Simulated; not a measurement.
# NAl3, a composed functional: a self-consistent calculation at fixed positions

Program: an electronic-structure code (development build), plane waves with its own PAW datasets. The cell is a known structure type with other elements put in, then strained and with its atoms displaced. It was generated, and needn't be a real material.

## Input

Lengths are in Å, energies in eV and positions fractional. Keys for the starting density, mixing and convergence are left out.

```yaml
crystal:
  lattice:
    - [-0.030503, 3.477566, 0.061057]
    - [3.62545, -0.030503, 0.052837]
    - [1.738737, 1.655657, -3.943152]
  atoms:
    - { symbol: "N", position: [0.489216, 0.498179, 0.002168] }
    - { symbol: Al, position: [0.987666, 0.002336, 0.998407] }
    - { symbol: Al, position: [0.745854, 0.251143, 0.500852] }
    - { symbol: Al, position: [0.244333, 0.757715, 0.495556] }
kpoints:
  mp_grid: { grid: [6, 5, 5], shift: [0.0, 0.0, 0.5] }
magnetization:
  spin_polarized: false
scf:
  occupations: { method: fermi_dirac }
  lower_state_search: "off"
hamiltonian:
  pseudopotentials: { kind: paw }
  xc:
    exchange: { pbe: { weight: 1.0, kappa: 1.27, mu: 0.1055 } }
    correlation: pbe
basis:
  ecutwfc: 420
```

## Result

- Free energy: -1934.0636 eV per cell, -483.5159 eV per atom (its zero depends on the PAW datasets)
- Energy extrapolated to zero smearing: -1934.0403 eV per cell
- Valence electrons: 14
- k-points at the start of the run: 76
- Spin: not polarised

Electrons near each atom are the smooth valence density's integral over a sphere (radii in Å: N 1.02, Al 1.40). The spheres may overlap, only waves up to 11 Å⁻¹ are summed, and the values aren't ionic charges.

| Atom | Electrons |
|---|---|
| N 1 | 4.49 |
| Al 2 | 2.27 |
| Al 3 | 2.44 |
| Al 4 | 2.44 |

Long-wave Fourier components of the smooth valence density, as its integral over the cell times exp(-iG·r), in electrons:

| h k l | d, Å | Re | Im |
|---|---|---|---|
| 0 0 1 | 3.997 | 2.69 | -0.06 |
| 0 1 0 | 3.338 | -2.82 | -0.05 |
| 0 1 1 | 3.264 | -2.88 | 0.01 |
| 1 0 0 | 3.229 | -2.84 | -0.18 |
| 1 0 1 | 3.147 | -2.91 | -0.13 |
| 1 -1 0 | 2.531 | 2.76 | 0.16 |
| 1 1 1 | 2.486 | 2.77 | 0.20 |
| 0 1 -1 | 2.178 | -2.47 | -0.06 |
| 1 1 0 | 2.155 | 2.00 | 0.17 |
| 1 0 -1 | 2.151 | -2.40 | -0.20 |
| 1 -1 -1 | 2.143 | 1.97 | 0.14 |
| 1 -1 1 | 2.134 | 1.93 | 0.07 |
| 0 1 2 | 2.117 | -2.40 | 0.03 |
| 1 0 2 | 2.080 | -2.32 | -0.11 |

This state isn't known to be the ground state.
